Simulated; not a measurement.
# Ni2Cr, PBE: a self-consistent calculation at fixed positions

Program: an electronic-structure code (development build), plane waves with its own PAW datasets. The cell is a known structure type with other elements put in, at an estimated volume. It was generated, and needn't be a real material.

## Input

Lengths are in Å, energies in eV and positions fractional. Keys for the starting density, mixing and convergence are left out.

```yaml
crystal:
  lattice:
    - [2.52717851, 0.0, 0.0]
    - [-1.26358926, 2.18860079, 0.0]
    - [0.0, 0.0, 6.19017214]
  atoms:
    - { symbol: Ni, position: [0.0, 0.0, 0.0], spin: 1.19, spin_axis: [0.9037, -0.07849, -0.42091] }
    - { symbol: Cr, position: [0.333333333, 0.666666667, 0.333333333], spin: 1.79, spin_axis: [-0.66637, -0.73817, -0.10516] }
    - { symbol: Ni, position: [0.666666667, 0.333333333, 0.666666667], spin: 1.19, spin_axis: [-0.23733, 0.81666, 0.52606] }
kpoints:
  mp_grid: { grid: [8, 8, 3], shift: [0.0, 0.0, 0.0] }
magnetization:
  noncollinear: true
  spin_orbit: false
scf:
  occupations: { method: fermi_dirac }
hamiltonian:
  pseudopotentials: { kind: paw }
  xc: pbe
basis:
  ecutwfc: 420
```

## Result

The moments were held by a constraint that the input above leaves out: spin_locking {"lock_directions": true}.

- Free energy: -15057.0277 eV per cell, -5019.0092 eV per atom (its zero depends on the PAW datasets)
- Energy extrapolated to zero smearing: -15056.9479 eV per cell
- Valence electrons: 50
- k-points at the start of the run: 45
- Spin: spinor wavefunctions, with every site's spin moment under 0.01 μB

Electrons near each atom are the smooth valence density's integral over a sphere (radii in Å: Ni 1.38, Cr 1.40). The spheres may overlap, only waves up to 11 Å⁻¹ are summed, and the values aren't ionic charges.

| Atom | Electrons |
|---|---|
| Ni 1 | 17.91 |
| Cr 2 | 13.83 |
| Ni 3 | 17.91 |

Long-wave Fourier components of the smooth valence density, as its integral over the cell times exp(-iG·r), in electrons:

| h k l | d, Å | Re | Im |
|---|---|---|---|
| 0 0 1 | 6.190 | 2.07 | 3.58 |
| 0 0 2 | 3.095 | 2.12 | -3.68 |
| 0 1 0 | 2.189 | 2.02 | -3.49 |
| 1 0 0 | 2.189 | 2.02 | 3.49 |
| 1 -1 0 | 2.189 | 2.02 | -3.49 |
| 0 1 1 | 2.063 | 28.1 | 0.00 |
| 0 1 -1 | 2.063 | 1.99 | 3.45 |
| 1 0 1 | 2.063 | 1.99 | -3.45 |
| 1 0 -1 | 2.063 | 28.1 | 0.00 |
| 1 -1 1 | 2.063 | 28.1 | 0.00 |
| 1 -1 -1 | 2.063 | 1.99 | 3.45 |
| 0 0 3 | 2.063 | 28.3 | 0.00 |
| 0 1 2 | 1.787 | 1.84 | 3.18 |
| 0 1 -2 | 1.787 | 24.6 | 0.00 |
